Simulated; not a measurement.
# SnAuMg, PBE: a self-consistent calculation at fixed positions

Program: an electronic-structure code (development build), plane waves with its own PAW datasets. The cell is strained, with displaced atoms. It was generated, and needn't be a real material.

## Input

Lengths are in Å, energies in eV and positions fractional. Keys for the starting density, mixing and convergence are left out.

```yaml
crystal:
  lattice:
    - [0.036817, 3.159937, 3.303561]
    - [3.244436, 0.006738, 3.333641]
    - [3.157836, 3.103416, 0.093338]
  atoms:
    - { symbol: Sn, position: [0.99236, 0.010325, 0.983707] }
    - { symbol: Au, position: [0.240678, 0.237826, 0.281064] }
    - { symbol: Mg, position: [0.512647, 0.48686, 0.49914] }
kpoints:
  mp_grid: { grid: [5, 5, 5], shift: [0.5, 0.0, 0.0] }
magnetization:
  spin_polarized: false
scf:
  occupations: { method: fermi_dirac }
  lower_state_search: "off"
hamiltonian:
  pseudopotentials: { kind: paw }
  xc: pbe
basis:
  ecutwfc: 420
```

## Result

- Free energy: -21098.4381 eV per cell, -7032.8127 eV per atom (its zero depends on the PAW datasets)
- Energy extrapolated to zero smearing: -21098.4244 eV per cell
- Valence electrons: 43
- k-points at the start of the run: 63
- Spin: not polarised

Electrons near each atom are the smooth valence density's integral over a sphere (radii in Å: Sn 1.40, Au 1.40, Mg 1.40). The spheres may overlap, only waves up to 11 Å⁻¹ are summed, and the values aren't ionic charges.

| Atom | Electrons |
|---|---|
| Sn 1 | 12.38 |
| Au 2 | 18.08 |
| Mg 3 | 9.01 |

Long-wave Fourier components of the smooth valence density, as its integral over the cell times exp(-iG·r), in electrons:

| h k l | d, Å | Re | Im |
|---|---|---|---|
| 1 1 1 | 3.736 | 2.67 | 14.5 |
| 0 1 0 | 3.728 | 2.93 | -15.0 |
| 1 0 0 | 3.684 | 2.64 | -12.5 |
| 0 0 1 | 3.596 | -0.94 | -12.3 |
| 1 1 0 | 3.270 | 3.62 | -1.83 |
| 0 1 1 | 3.181 | 3.55 | 2.43 |
| 1 0 1 | 3.127 | 3.50 | 2.36 |
| 1 2 1 | 2.325 | 21.3 | 0.84 |
| 2 1 1 | 2.283 | 20.8 | 0.36 |
| 1 -1 0 | 2.248 | 20.4 | -0.47 |
| 0 1 -1 | 2.238 | 20.0 | 1.72 |
| 1 0 -1 | 2.237 | 20.1 | 1.25 |
| 1 1 2 | 2.212 | 19.8 | -0.89 |
| 2 2 1 | 1.988 | -0.03 | -6.53 |

This state isn't known to be the ground state.
